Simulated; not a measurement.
# Te6Cr2B2, PBE: a self-consistent calculation at fixed positions

Program: an electronic-structure code (development build), plane waves with its own PAW datasets. The cell is a slab in vacuum. It was generated, and needn't be a real material.

## Input

Lengths are in Å, energies in eV and positions fractional. Keys for the starting density, mixing and convergence are left out.

```yaml
crystal:
  lattice:
    - [6.736013, 0.0, 0.0]
    - [0.030417, -10.285108, 0.0]
    - [0.0, 0.0, 14.260715]
  atoms:
    - { symbol: Te, position: [0.60299, 0.10424, 0.22815] }
    - { symbol: Te, position: [0.134575, 0.005897, 0.16095] }
    - { symbol: Te, position: [0.54849, 0.825014, 0.056882] }
    - { symbol: Te, position: [0.266401, 0.637397, 0.243573] }
    - { symbol: Te, position: [0.24432, 0.318022, 0.051487] }
    - { symbol: Te, position: [0.807488, 0.456818, 0.132126] }
    - { symbol: Cr, position: [0.951476, 0.221175, 0.133485] }
    - { symbol: Cr, position: [0.468328, 0.086357, 0.044266] }
    - { symbol: B, position: [0.473639, 0.417178, 0.164615] }
    - { symbol: B, position: [0.944573, 0.885288, 0.0329] }
kpoints:
  mp_grid: { grid: [3, 2, 1], shift: [0.0, 0.5, 0.0] }
magnetization:
  spin_polarized: false
scf:
  occupations: { method: fermi_dirac }
  lower_state_search: "off"
hamiltonian:
  pseudopotentials: { kind: paw }
  xc: pbe
basis:
  ecutwfc: 420
```

## Result

- Free energy: -48933.5801 eV per cell, -4893.3580 eV per atom (its zero depends on the PAW datasets)
- Energy extrapolated to zero smearing: -48933.2368 eV per cell
- Valence electrons: 130
- k-points at the start of the run: 3
- Spin: not polarised

Electrons near each atom are the smooth valence density's integral over a sphere (radii in Å: Te 1.40, Cr 1.40, B 1.15). The spheres may overlap, only waves up to 11 Å⁻¹ are summed, and the values aren't ionic charges.

| Atom | Electrons |
|---|---|
| Te 1 | 13.95 |
| Te 2 | 14.04 |
| Te 3 | 13.91 |
| Te 4 | 13.84 |
| Te 5 | 14.12 |
| Te 6 | 14.06 |
| Cr 7 | 13.16 |
| Cr 8 | 12.86 |
| B 9 | 2.17 |
| B 10 | 1.99 |

Long-wave Fourier components of the smooth valence density, as its integral over the cell times exp(-iG·r), in electrons:

| h k l | d, Å | Re | Im |
|---|---|---|---|
| 0 0 1 | 14.261 | 77.3 | -83.0 |
| 0 1 0 | 10.285 | 16.7 | -22.1 |
| 0 1 1 | 8.342 | 0.04 | -25.8 |
| 0 1 -1 | 8.342 | 26.1 | -10.5 |
| 0 0 2 | 7.130 | -2.79 | -72.9 |
| 1 0 0 | 6.736 | -11.8 | -11.0 |
| 1 0 1 | 6.091 | -13.6 | -3.00 |
| 1 0 -1 | 6.091 | -2.32 | -6.20 |
| 0 1 2 | 5.860 | -15.9 | -13.4 |
| 0 1 -2 | 5.860 | 26.1 | 4.28 |
| 1 1 0 | 5.643 | -9.85 | -10.8 |
| 1 -1 0 | 5.627 | -17.7 | 10.7 |
| 1 1 1 | 5.247 | -26.7 | -25.9 |
| 1 1 -1 | 5.247 | -16.5 | -7.62 |

This state isn't known to be the ground state.
